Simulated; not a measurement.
# O4NiLa2, r2SCAN +U: a self-consistent calculation at fixed positions

Program: an electronic-structure code (development build), plane waves with its own PAW datasets. The cell is a known structure type with other elements put in, at an estimated volume. It was generated, and needn't be a real material.

## Input

Lengths are in Å, energies in eV and positions fractional. Keys for the starting density, mixing and convergence are left out.

```yaml
crystal:
  lattice:
    - [-2.69335761, 2.71544619, 0.0]
    - [2.69335761, 0.0, 6.611653]
    - [2.69335761, 2.71544619, 0.0]
  atoms:
    - { symbol: O, position: [0.0, 0.0, 0.5] }
    - { symbol: O, position: [0.5, 0.0, 0.0] }
    - { symbol: O, position: [0.182, 0.364, 0.818] }
    - { symbol: O, position: [0.818, 0.636, 0.182] }
    - { symbol: Ni, position: [0.0, 0.0, 0.0] }
    - { symbol: La, position: [0.362, 0.724, 0.638] }
    - { symbol: La, position: [0.638, 0.276, 0.362] }
kpoints:
  mp_grid: { grid: [5, 3, 5], shift: [0.5, 0.5, 0.5] }
magnetization:
  spin_polarized: true
scf:
  occupations: { method: methfessel_paxton, width: 0.0977 }
hamiltonian:
  pseudopotentials: { kind: paw }
  xc: r2scan
  hubbard:
    projectors: all-electron-ortho-atomic
    sites: [{ species: Ni, l: d, u_eff: 5.36 }]
basis:
  ecutwfc: 500
```

## Result

- Free energy: -20658.0100 eV per cell, -2951.1443 eV per atom (its zero depends on the PAW datasets)
- Energy extrapolated to zero smearing: -20658.0100 eV per cell
- Valence electrons: 64
- k-points at the start of the run: 24
- Spin: collinear
- Total spin moment of the cell: about 2.0 μB

Electrons near each atom are the smooth valence density's integral over a sphere (radii in Å: O 0.95, Ni 1.38, La 1.40). The spheres may overlap, only waves up to 11 Å⁻¹ are summed, and the values aren't ionic charges. The spin moments are the program's own, from other spheres that don't overlap.

| Atom | Electrons | Spin moment, μB |
|---|---|---|
| O 1 | 5.80 | 0.07 |
| O 2 | 5.80 | 0.07 |
| O 3 | 5.64 | 0.04 |
| O 4 | 5.64 | 0.04 |
| Ni 5 | 18.20 | 1.70 |
| La 6 | 8.13 | 0.00 |
| La 7 | 8.13 | 0.00 |

Eigenvalues of the Hubbard occupation matrices (spin up; spin down):

- Ni 5 3d: 0.99 0.99 0.99 0.99 1.00; 0.08 0.17 0.99 0.99 0.99

Long-wave Fourier components of the smooth valence density, as its integral over the cell times exp(-iG·r), in electrons:

| h k l | d, Å | Re | Im |
|---|---|---|---|
| 0 1 0 | 6.612 | 17.9 | 0.00 |
| 1 0 0 | 3.674 | 11.8 | 0.00 |
| 1 -1 0 | 3.674 | 11.8 | 0.00 |
| 0 0 1 | 3.674 | 11.8 | 0.00 |
| 0 1 1 | 3.674 | 11.8 | 0.00 |
| 0 2 0 | 3.306 | 13.6 | 0.00 |
| 0 1 -1 | 2.889 | 11.1 | 0.00 |
| 0 2 1 | 2.889 | 11.1 | 0.00 |
| 1 1 0 | 2.889 | 11.1 | 0.00 |
| 1 -2 0 | 2.889 | 11.1 | 0.00 |
| 1 0 1 | 2.715 | 19.5 | 0.00 |
| 1 -1 -1 | 2.693 | 19.4 | 0.00 |
| 1 1 1 | 2.512 | -1.92 | 0.00 |
| 1 -1 1 | 2.512 | -1.92 | 0.00 |

This state isn't known to be the ground state.
